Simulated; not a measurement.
# ClBi2O4Yb, r2SCAN: a self-consistent calculation at fixed positions

Program: an electronic-structure code (development build), plane waves with its own PAW datasets. The cell is disordered. It was generated, and needn't be a real material.

## Input

Lengths are in Å, energies in eV and positions fractional. Keys for the starting density, mixing and convergence are left out.

```yaml
crystal:
  lattice:
    - [3.954974, 3.450474, 0.672664]
    - [-1.420874, 4.92586, 0.525691]
    - [-0.918717, 0.142792, 5.473069]
  atoms:
    - { symbol: Cl, position: [0.265304, 0.377469, 0.345613] }
    - { symbol: Bi, position: [0.520664, 0.243671, 0.789841] }
    - { symbol: Bi, position: [0.460884, 0.720501, 0.056329] }
    - { symbol: O, position: [0.087642, 0.346342, 0.018773] }
    - { symbol: O, position: [0.722761, 0.52003, 0.452109] }
    - { symbol: O, position: [0.980664, 0.819423, 0.883314] }
    - { symbol: O, position: [0.906876, 0.568052, 0.713631] }
    - { symbol: Yb, position: [0.868004, 0.993042, 0.323771] }
kpoints:
  mp_grid: { grid: [4, 4, 4], shift: [0.5, 0.0, 0.0] }
magnetization:
  spin_polarized: false
scf:
  occupations: { method: cold, width: 0.0652 }
  lower_state_search: standard
hamiltonian:
  pseudopotentials: { kind: paw }
  xc: r2scan
basis:
  ecutwfc: 500
```

## Result

- Free energy: -41976.6191 eV per cell, -5247.0774 eV per atom (its zero depends on the PAW datasets)
- Energy extrapolated to zero smearing: -41976.6186 eV per cell
- Valence electrons: 85
- k-points at the start of the run: 32
- Spin: not polarised

Electrons near each atom are the smooth valence density's integral over a sphere (radii in Å: Cl 1.28, Bi 1.40, O 0.95, Yb 1.40). The spheres may overlap, only waves up to 11 Å⁻¹ are summed, and the values aren't ionic charges.

| Atom | Electrons |
|---|---|
| Cl 1 | 6.31 |
| Bi 2 | 12.76 |
| Bi 3 | 12.74 |
| O 4 | 5.44 |
| O 5 | 5.49 |
| O 6 | 5.47 |
| O 7 | 5.35 |
| Yb 8 | 21.91 |

Long-wave Fourier components of the smooth valence density, as its integral over the cell times exp(-iG·r), in electrons:

| h k l | d, Å | Re | Im |
|---|---|---|---|
| 0 0 1 | 5.459 | 4.76 | -9.05 |
| 1 0 0 | 4.768 | 4.49 | 14.4 |
| 0 1 0 | 4.576 | 3.58 | 0.37 |
| 1 1 0 | 4.385 | 6.76 | 16.6 |
| 0 1 1 | 3.867 | 2.19 | -7.69 |
| 1 0 -1 | 3.707 | -13.1 | -3.20 |
| 1 1 1 | 3.630 | -3.00 | -19.3 |
| 1 0 1 | 3.486 | -3.42 | -21.8 |
| 1 1 -1 | 3.240 | -1.79 | 4.65 |
| 0 1 -1 | 3.232 | -7.70 | 18.4 |
| 1 -1 0 | 2.758 | 12.9 | 6.24 |
| 0 0 2 | 2.730 | -6.88 | 17.7 |
| 2 1 0 | 2.633 | -7.41 | 18.0 |
| 1 -1 -1 | 2.619 | -30.4 | 17.7 |

This state isn't known to be the ground state.
